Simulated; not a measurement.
# Ni4Sb4, r2SCAN with spin-orbit coupling: a self-consistent calculation at fixed positions

Program: an electronic-structure code (development build), plane waves with its own PAW datasets. The cell is a known structure type with other elements put in, at an estimated volume. It was generated, and needn't be a real material.

## Input

Lengths are in Å, energies in eV and positions fractional. Keys for the starting density, mixing and convergence are left out.

```yaml
crystal:
  lattice:
    - [5.980685, 0.0, 0.0]
    - [0.0, 3.80976, 0.0]
    - [0.0, 0.0, 6.385073]
  atoms:
    - { symbol: Ni, position: [0.05, 0.25, 0.21] }
    - { symbol: Ni, position: [0.45, 0.75, 0.71] }
    - { symbol: Ni, position: [0.55, 0.25, 0.29] }
    - { symbol: Ni, position: [0.95, 0.75, 0.79] }
    - { symbol: Sb, position: [0.21, 0.25, 0.58] }
    - { symbol: Sb, position: [0.29, 0.75, 0.08] }
    - { symbol: Sb, position: [0.71, 0.25, 0.92] }
    - { symbol: Sb, position: [0.79, 0.75, 0.42] }
kpoints:
  mp_grid: { grid: [3, 5, 3], shift: [0.0, 0.0, 0.0] }
magnetization:
  noncollinear: true
  spin_orbit: true
scf:
  occupations: { method: fermi_dirac }
hamiltonian:
  pseudopotentials: { kind: paw_fr }
  xc: r2scan
basis:
  ecutwfc: 500
```

## Result

- Free energy: -49328.6742 eV per cell, -6166.0843 eV per atom (its zero depends on the PAW datasets)
- Energy extrapolated to zero smearing: -49328.5880 eV per cell
- Valence electrons: 132
- k-points at the start of the run: 12
- Spin: spinor wavefunctions, with every site's spin moment under 0.01 μB

Electrons near each atom are the smooth valence density's integral over a sphere (radii in Å: Ni 1.38, Sb 1.40). The spheres may overlap, only waves up to 11 Å⁻¹ are summed, and the values aren't ionic charges.

| Atom | Electrons |
|---|---|
| Ni 1 | 17.71 |
| Ni 2 | 17.71 |
| Ni 3 | 17.71 |
| Ni 4 | 17.71 |
| Sb 5 | 13.22 |
| Sb 6 | 13.22 |
| Sb 7 | 13.22 |
| Sb 8 | 13.22 |

Long-wave Fourier components of the smooth valence density, as its integral over the cell times exp(-iG·r), in electrons:

| h k l | d, Å | Re | Im |
|---|---|---|---|
| 1 0 1 | 4.365 | 4.90 | 0.00 |
| 1 0 -1 | 4.365 | 4.90 | 0.00 |
| 0 1 1 | 3.272 | -36.7 | 0.00 |
| 0 1 -1 | 3.272 | 36.7 | 0.00 |
| 0 0 2 | 3.192 | -29.3 | 0.00 |
| 2 0 0 | 2.990 | 13.1 | 0.00 |
| 1 1 1 | 2.870 | 24.8 | 0.00 |
| 1 1 -1 | 2.870 | 24.8 | 0.00 |
| 1 -1 1 | 2.870 | -24.8 | 0.00 |
| 1 -1 -1 | 2.870 | -24.8 | 0.00 |
| 1 0 2 | 2.816 | -35.3 | 0.00 |
| 1 0 -2 | 2.816 | 35.3 | 0.00 |
| 2 0 1 | 2.708 | -22.2 | 0.00 |
| 2 0 -1 | 2.708 | 22.2 | 0.00 |

This state isn't known to be the ground state.
